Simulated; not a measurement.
# Sn4Nb10Si2, PBE: a self-consistent calculation at fixed positions

Program: an electronic-structure code (development build), plane waves with its own PAW datasets. The cell matches entry 1528586 of the Crystallography Open Database, at 1.000 times its volume per atom.

## Input

Lengths are in Å, energies in eV and positions fractional. Keys for the starting density, mixing and convergence are left out.

```yaml
crystal:
  lattice:
    - [0.0, 0.0, 5.13793]
    - [5.270428, -5.270428, 2.568965]
    - [5.270428, 5.270428, -2.568965]
  atoms:
    - { symbol: Sn, position: [0.6683, 0.5, 0.8366] }
    - { symbol: Sn, position: [0.1683, 0.1634, 0.5] }
    - { symbol: Sn, position: [0.3317, 0.5, 0.1634] }
    - { symbol: Sn, position: [0.8317, 0.8366, 0.5] }
    - { symbol: Nb, position: [0.21346, 0.85692, 0.28384] }
    - { symbol: Nb, position: [0.07038, 0.71616, 0.85692] }
    - { symbol: Nb, position: [0.78654, 0.14308, 0.71616] }
    - { symbol: Nb, position: [0.92962, 0.28384, 0.14308] }
    - { symbol: Nb, position: [0.28654, 0.28384, 0.85692] }
    - { symbol: Nb, position: [0.42962, 0.85692, 0.71616] }
    - { symbol: Nb, position: [0.71346, 0.71616, 0.14308] }
    - { symbol: Nb, position: [0.57038, 0.14308, 0.28384] }
    - { symbol: Nb, position: [0.75, 0.5, 0.5] }
    - { symbol: Nb, position: [0.25, 0.5, 0.5] }
    - { symbol: Si, position: [0.25, 0.0, 0.0] }
    - { symbol: Si, position: [0.75, 0.0, 0.0] }
kpoints:
  mp_grid: { grid: [4, 3, 3], shift: [0.5, 0.0, 0.0] }
magnetization:
  spin_polarized: false
scf:
  occupations: { method: fermi_dirac }
  lower_state_search: "off"
hamiltonian:
  pseudopotentials: { kind: paw }
  xc: pbe
basis:
  ecutwfc: 420
```

## Result

- Free energy: -70896.7925 eV per cell, -4431.0495 eV per atom (its zero depends on the PAW datasets)
- Energy extrapolated to zero smearing: -70896.6344 eV per cell
- Valence electrons: 194
- k-points at the start of the run: 12
- Spin: not polarised

Electrons near each atom are the smooth valence density's integral over a sphere (radii in Å: Sn 1.40, Nb 1.40, Si 1.40). The spheres may overlap, only waves up to 11 Å⁻¹ are summed, and the values aren't ionic charges.

| Atom | Electrons |
|---|---|
| Sn 1 | 12.68 |
| Sn 2 | 12.68 |
| Sn 3 | 12.68 |
| Sn 4 | 12.68 |
| Nb 5 | 11.37 |
| Nb 6 | 11.37 |
| Nb 7 | 11.37 |
| Nb 8 | 11.37 |
| Nb 9 | 11.37 |
| Nb 10 | 11.37 |
| Nb 11 | 11.37 |
| Nb 12 | 11.37 |
| Nb 13 | 11.57 |
| Nb 14 | 11.57 |
| Si 15 | 3.83 |
| Si 16 | 3.83 |

Long-wave Fourier components of the smooth valence density, as its integral over the cell times exp(-iG·r), in electrons:

| h k l | d, Å | Re | Im |
|---|---|---|---|
| 0 0 1 | 7.454 | -9.73 | 0.00 |
| 0 1 0 | 7.454 | -9.73 | 0.00 |
| 0 1 1 | 5.270 | -8.45 | 0.00 |
| 0 1 -1 | 5.270 | -8.45 | 0.00 |
| 0 0 2 | 3.727 | -7.48 | 0.00 |
| 0 2 0 | 3.727 | -7.48 | 0.00 |
| 1 0 1 | 3.474 | -9.64 | 0.00 |
| 1 0 -2 | 3.474 | 9.64 | 0.00 |
| 1 1 1 | 3.474 | 9.64 | 0.00 |
| 1 1 -2 | 3.474 | -9.64 | 0.00 |
| 1 2 0 | 3.474 | -9.64 | 0.00 |
| 1 2 -1 | 3.474 | 9.64 | 0.00 |
| 1 -1 0 | 3.474 | 9.64 | 0.00 |
| 1 -1 -1 | 3.474 | -9.64 | 0.00 |

This state isn't known to be the ground state.
